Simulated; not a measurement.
# GaH2, a composed functional: a self-consistent calculation at fixed positions

Program: an electronic-structure code (development build), plane waves with its own PAW datasets. The cell is a known structure type with other elements put in, then strained and with its atoms displaced. It was generated, and needn't be a real material.

## Input

Lengths are in Å, energies in eV and positions fractional. Keys for the starting density, mixing and convergence are left out.

```yaml
crystal:
  lattice:
    - [0.003026, 2.306339, 2.314323]
    - [2.327568, -0.002351, 2.319701]
    - [2.329939, 2.314089, -0.004723]
  atoms:
    - { symbol: Ga, position: [0.982236, 0.047315, 0.033455] }
    - { symbol: H, position: [0.214816, 0.2698, 0.201816] }
    - { symbol: H, position: [0.806276, 0.752765, 0.768261] }
kpoints:
  mp_grid: { grid: [4, 4, 4], shift: [0, 0, 0] }
magnetization:
  spin_polarized: false
scf:
  occupations: { method: fermi_dirac }
hamiltonian:
  pseudopotentials: { kind: paw }
  xc: { exchange: pbesol, correlation: pbesol, exx: { coeff: 0.27 } }
basis:
  ecutwfc: 420
```

## Result

The hybrid ran on the mesh above. Its free energy and density were then corrected to a 7×7×7 mesh, by adding the change that a PBEsol run showed between the two meshes.

- Free energy: -3785.9281 eV per cell, -1261.9760 eV per atom (its zero depends on the PAW datasets)
- Valence electrons: 15
- k-points at the start of the run: 36
- Spin: not polarised

Electrons near each atom are the smooth valence density's integral over a sphere (radii in Å: Ga 1.40, H 0.66). The spheres may overlap, only waves up to 11 Å⁻¹ are summed, and the values aren't ionic charges.

| Atom | Electrons |
|---|---|
| Ga 1 | 12.02 |
| H 2 | 0.67 |
| H 3 | 0.64 |

Long-wave Fourier components of the smooth valence density, as its integral over the cell times exp(-iG·r), in electrons:

| h k l | d, Å | Re | Im |
|---|---|---|---|
| 0 0 1 | 2.684 | 8.59 | -1.75 |
| 0 1 0 | 2.680 | 8.09 | -2.49 |
| 1 1 1 | 2.676 | 7.29 | -3.23 |
| 1 0 0 | 2.672 | 8.82 | 0.91 |
| 0 1 1 | 2.327 | 5.69 | -3.84 |
| 1 1 0 | 2.319 | 6.53 | -1.30 |
| 1 0 1 | 2.311 | 6.70 | -0.81 |
| 1 2 1 | 1.643 | 5.07 | -3.80 |
| 1 0 -1 | 1.643 | 6.24 | 1.77 |
| 1 1 2 | 1.642 | 5.31 | -3.31 |
| 0 1 -1 | 1.641 | 6.48 | -0.61 |
| 1 -1 0 | 1.638 | 6.00 | 2.35 |
| 2 1 1 | 1.634 | 6.08 | -1.68 |
| 0 1 2 | 1.403 | 3.64 | -3.33 |

This state isn't known to be the ground state.
